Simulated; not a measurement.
# W2O4, PBE +U: a self-consistent calculation at fixed positions

Program: an electronic-structure code (development build), plane waves with its own PAW datasets. The cell is a known structure type with other elements put in, at an estimated volume. It was generated, and needn't be a real material.

## Input

Lengths are in Å, energies in eV and positions fractional. Keys for the starting density, mixing and convergence are left out.

```yaml
crystal:
  lattice:
    - [4.66272477, 0.0, 0.0]
    - [0.0, 4.66272477, 0.0]
    - [0.0, 0.0, 3.06504995]
  atoms:
    - { symbol: W, position: [0.0, 0.0, 0.0], spin: 1.0 }
    - { symbol: W, position: [0.5, 0.5, 0.5], spin: -1.0 }
    - { symbol: O, position: [0.304, 0.304, 0.0] }
    - { symbol: O, position: [0.696, 0.696, 0.0] }
    - { symbol: O, position: [0.804, 0.196, 0.5] }
    - { symbol: O, position: [0.196, 0.804, 0.5] }
kpoints:
  mp_grid: { grid: [4, 4, 6], shift: [0.0, 0.0, 0.0] }
magnetization:
  spin_polarized: true
scf:
  occupations: { method: fermi_dirac, width: 0.0304 }
hamiltonian:
  pseudopotentials: { kind: paw }
  xc: pbe
  hubbard:
    sites: [{ species: W, l: d, u_eff: 3.8 }]
    projectors: all-electron-ortho-atomic
basis:
  ecutwfc: 420
```

## Result

- Free energy: -23032.2390 eV per cell, -3838.7065 eV per atom (its zero depends on the PAW datasets)
- Energy extrapolated to zero smearing: -23032.2384 eV per cell
- Valence electrons: 52
- k-points at the start of the run: 52 (the crystal's symmetry wasn't imposed)
- Spin: collinear
- Total spin moment of the cell: about -4.0 μB

Electrons near each atom are the smooth valence density's integral over a sphere (radii in Å: W 1.40, O 0.95). The spheres may overlap, only waves up to 11 Å⁻¹ are summed, and the values aren't ionic charges. The spin moments are the program's own, from other spheres that don't overlap.

| Atom | Electrons | Spin moment, μB |
|---|---|---|
| W 1 | 13.03 | -1.01 |
| W 2 | 13.03 | -1.01 |
| O 3 | 5.88 | 0.01 |
| O 4 | 5.88 | 0.01 |
| O 5 | 5.88 | 0.01 |
| O 6 | 5.88 | 0.01 |

Long-wave Fourier components of the smooth valence density, as its integral over the cell times exp(-iG·r), in electrons:

| h k l | d, Å | Re | Im |
|---|---|---|---|
| 1 1 0 | 3.297 | 18.0 | 0.00 |
| 1 -1 0 | 3.297 | 18.0 | 0.00 |
| 0 1 1 | 2.561 | 6.57 | 0.00 |
| 0 1 -1 | 2.561 | 6.57 | 0.00 |
| 1 0 1 | 2.561 | 6.57 | 0.00 |
| 1 0 -1 | 2.561 | 6.57 | 0.00 |
| 0 2 0 | 2.331 | -0.85 | 0.00 |
| 2 0 0 | 2.331 | -0.85 | 0.00 |
| 1 1 1 | 2.245 | -12.5 | 0.00 |
| 1 1 -1 | 2.245 | -12.5 | 0.00 |
| 1 -1 1 | 2.245 | 12.5 | 0.00 |
| 1 -1 -1 | 2.245 | 12.5 | 0.00 |
| 1 2 0 | 2.085 | 7.66 | 0.00 |
| 1 -2 0 | 2.085 | -7.66 | 0.00 |

This state isn't known to be the ground state.
